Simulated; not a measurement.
# AuI2NLi6, r2SCAN: a self-consistent calculation at fixed positions

Program: an electronic-structure code (development build), plane waves with its own PAW datasets. The cell is a known structure type with other elements put in, at an estimated volume. It was generated, and needn't be a real material.

## Input

Lengths are in Å, energies in eV and positions fractional. Keys for the starting density, mixing and convergence are left out.

```yaml
crystal:
  lattice:
    - [0.0, 4.502719, 4.502719]
    - [4.502719, 0.0, 4.502719]
    - [4.502719, 4.502719, 0.0]
  atoms:
    - { symbol: Au, position: [0.0, 0.0, 0.0] }
    - { symbol: I, position: [0.75, 0.75, 0.75] }
    - { symbol: I, position: [0.25, 0.25, 0.25] }
    - { symbol: "N", position: [0.5, 0.5, 0.5] }
    - { symbol: Li, position: [0.6834, 0.3166, 0.6834] }
    - { symbol: Li, position: [0.6834, 0.3166, 0.3166] }
    - { symbol: Li, position: [0.3166, 0.6834, 0.3166] }
    - { symbol: Li, position: [0.3166, 0.6834, 0.6834] }
    - { symbol: Li, position: [0.6834, 0.6834, 0.3166] }
    - { symbol: Li, position: [0.3166, 0.3166, 0.6834] }
kpoints:
  mp_grid: { grid: [4, 4, 4], shift: [0.0, 0.0, 0.0] }
magnetization:
  spin_polarized: false
scf:
  occupations: { method: fermi_dirac, width: 0.085 }
  lower_state_search: "off"
hamiltonian:
  pseudopotentials: { kind: paw }
  xc: r2scan
basis:
  ecutwfc: 500
```

## Result

- Free energy: -29840.6189 eV per cell, -2984.0619 eV per atom (its zero depends on the PAW datasets)
- Energy extrapolated to zero smearing: -29840.6189 eV per cell
- Valence electrons: 76
- k-points at the start of the run: 8
- Spin: not polarised

Electrons near each atom are the smooth valence density's integral over a sphere (radii in Å: Au 1.40, I 1.40, N 1.02, Li 1.40). The spheres may overlap, only waves up to 11 Å⁻¹ are summed, and the values aren't ionic charges.

| Atom | Electrons |
|---|---|
| Au 1 | 17.84 |
| I 2 | 15.11 |
| I 3 | 15.11 |
| N 4 | 5.28 |
| Li 5 | 3.71 |
| Li 6 | 3.71 |
| Li 7 | 3.71 |
| Li 8 | 3.71 |
| Li 9 | 3.71 |
| Li 10 | 3.71 |

Long-wave Fourier components of the smooth valence density, as its integral over the cell times exp(-iG·r), in electrons:

| h k l | d, Å | Re | Im |
|---|---|---|---|
| 0 0 1 | 5.199 | 5.46 | 0.00 |
| 0 1 0 | 5.199 | 5.46 | 0.00 |
| 1 0 0 | 5.199 | 5.46 | 0.00 |
| 1 1 1 | 5.199 | 5.46 | 0.00 |
| 0 1 1 | 4.503 | -0.44 | 0.00 |
| 1 0 1 | 4.503 | -0.44 | 0.00 |
| 1 1 0 | 4.503 | -0.44 | 0.00 |
| 0 1 -1 | 3.184 | 36.5 | 0.00 |
| 1 0 -1 | 3.184 | 36.5 | 0.00 |
| 1 1 2 | 3.184 | 36.5 | 0.00 |
| 1 2 1 | 3.184 | 36.5 | 0.00 |
| 1 -1 0 | 3.184 | 36.5 | 0.00 |
| 2 1 1 | 3.184 | 36.5 | 0.00 |
| 0 1 2 | 2.715 | 7.71 | 0.00 |

This state isn't known to be the ground state.
